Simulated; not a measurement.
# Ce2O2Br2, PBE: a self-consistent calculation at fixed positions

Program: an electronic-structure code (development build), plane waves with its own PAW datasets. The cell is disordered. It was generated, and needn't be a real material.

## Input

Lengths are in Å, energies in eV and positions fractional. Keys for the starting density, mixing and convergence are left out.

```yaml
crystal:
  lattice:
    - [4.881115, 0.143242, 0.167907]
    - [-0.891358, 5.626233, 0.680868]
    - [0.252951, 1.124006, 4.816339]
  atoms:
    - { symbol: Ce, position: [0.176296, 0.858215, 0.864586] }
    - { symbol: Ce, position: [0.565888, 0.232161, 0.18709] }
    - { symbol: O, position: [0.070558, 0.330496, 0.37181] }
    - { symbol: O, position: [0.992905, 0.976902, 0.323054] }
    - { symbol: Br, position: [0.716144, 0.637502, 0.596699] }
    - { symbol: Br, position: [0.116034, 0.373133, 0.794665] }
kpoints:
  mp_grid: { grid: [4, 4, 4], shift: [0.0, 0.0, 0.0] }
magnetization:
  spin_polarized: false
scf:
  occupations: { method: tetrahedron }
  lower_state_search: "off"
hamiltonian:
  pseudopotentials: { kind: paw }
  xc: pbe
basis:
  ecutwfc: 420
```

## Result

- Free energy: -19851.7056 eV per cell, -3308.6176 eV per atom (its zero depends on the PAW datasets)
- Valence electrons: 50
- k-points at the start of the run: 36
- Spin: not polarised

Electrons near each atom are the smooth valence density's integral over a sphere (radii in Å: Ce 1.40, O 0.95, Br 1.40). The spheres may overlap, only waves up to 11 Å⁻¹ are summed, and the values aren't ionic charges.

| Atom | Electrons |
|---|---|
| Ce 1 | 9.28 |
| Ce 2 | 9.26 |
| O 3 | 5.44 |
| O 4 | 5.50 |
| Br 5 | 6.19 |
| Br 6 | 6.28 |

Long-wave Fourier components of the smooth valence density, as its integral over the cell times exp(-iG·r), in electrons:

| h k l | d, Å | Re | Im |
|---|---|---|---|
| 0 1 0 | 5.344 | 1.96 | -5.73 |
| 1 0 0 | 4.801 | 9.27 | -4.45 |
| 0 0 1 | 4.628 | -0.65 | -2.57 |
| 0 1 1 | 4.312 | -8.00 | -4.93 |
| 1 -1 0 | 3.900 | 2.24 | -4.84 |
| 1 0 1 | 3.594 | 0.94 | -3.47 |
| 1 1 0 | 3.314 | 2.23 | -0.75 |
| 1 -1 -1 | 3.208 | -6.73 | -3.97 |
| 1 1 1 | 3.208 | 10.9 | 1.53 |
| 1 0 -1 | 3.121 | -8.02 | -4.21 |
| 0 1 -1 | 3.020 | 11.2 | 4.26 |
| 1 -1 1 | 2.798 | -4.82 | -6.83 |
| 0 2 1 | 2.764 | -2.90 | 2.53 |
| 0 2 0 | 2.672 | -2.98 | 7.36 |

This state isn't known to be the ground state.
